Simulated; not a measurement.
# Ba2AuClO2, r2SCAN: a self-consistent calculation at fixed positions

Program: an electronic-structure code (development build), plane waves with its own PAW datasets. The cell is a known structure type with other elements put in, then strained and with its atoms displaced. It was generated, and needn't be a real material.

## Input

Lengths are in Å, energies in eV and positions fractional. Keys for the starting density, mixing and convergence are left out.

```yaml
crystal:
  lattice:
    - [2.193204, 3.814375, 0.011559]
    - [-2.233876, 3.837857, 0.027907]
    - [-0.022954, -2.499853, 9.83992]
  atoms:
    - { symbol: Ba, position: [0.221534, 0.266558, 0.761296] }
    - { symbol: Ba, position: [0.728929, 0.751616, 0.223239] }
    - { symbol: Au, position: [0.492761, 0.495128, 0.50421] }
    - { symbol: Cl, position: [0.003369, 0.984578, 0.016351] }
    - { symbol: O, position: [0.421031, 0.451836, 0.302791] }
    - { symbol: O, position: [0.56241, 0.554143, 0.682244] }
kpoints:
  mp_grid: { grid: [5, 5, 2], shift: [0.0, 0.5, 0.5] }
magnetization:
  spin_polarized: false
scf:
  occupations: { method: fermi_dirac }
  lower_state_search: "off"
hamiltonian:
  pseudopotentials: { kind: paw }
  xc: r2scan
basis:
  ecutwfc: 500
```

## Result

- Free energy: -27320.5425 eV per cell, -4553.4237 eV per atom (its zero depends on the PAW datasets)
- Energy extrapolated to zero smearing: -27320.5425 eV per cell
- Valence electrons: 58
- k-points at the start of the run: 25
- Spin: not polarised

Electrons near each atom are the smooth valence density's integral over a sphere (radii in Å: Ba 1.40, Au 1.40, Cl 1.28, O 0.95). The spheres may overlap, only waves up to 11 Å⁻¹ are summed, and the values aren't ionic charges.

| Atom | Electrons |
|---|---|
| Ba 1 | 7.35 |
| Ba 2 | 7.35 |
| Au 3 | 18.50 |
| Cl 4 | 6.23 |
| O 5 | 5.67 |
| O 6 | 5.85 |

Long-wave Fourier components of the smooth valence density, as its integral over the cell times exp(-iG·r), in electrons:

| h k l | d, Å | Re | Im |
|---|---|---|---|
| 0 0 1 | 9.852 | -13.9 | -0.40 |
| 0 0 2 | 4.926 | 0.72 | -3.90 |
| 0 1 0 | 3.823 | -19.6 | 0.23 |
| 1 1 -1 | 3.789 | -19.6 | -0.51 |
| 1 0 0 | 3.782 | -18.3 | -1.18 |
| 0 1 -1 | 3.715 | 15.3 | 2.26 |
| 1 1 0 | 3.713 | 16.1 | 0.72 |
| 1 0 -1 | 3.694 | 16.3 | 0.39 |
| 0 1 1 | 3.430 | 26.2 | 0.01 |
| 1 0 1 | 3.388 | 24.5 | 1.37 |
| 1 1 -2 | 3.383 | 24.4 | 2.83 |
| 0 0 3 | 3.284 | -3.09 | 0.61 |
| 1 1 1 | 3.227 | -5.88 | -0.59 |
| 0 1 -2 | 3.209 | -5.50 | -0.17 |

This state isn't known to be the ground state.
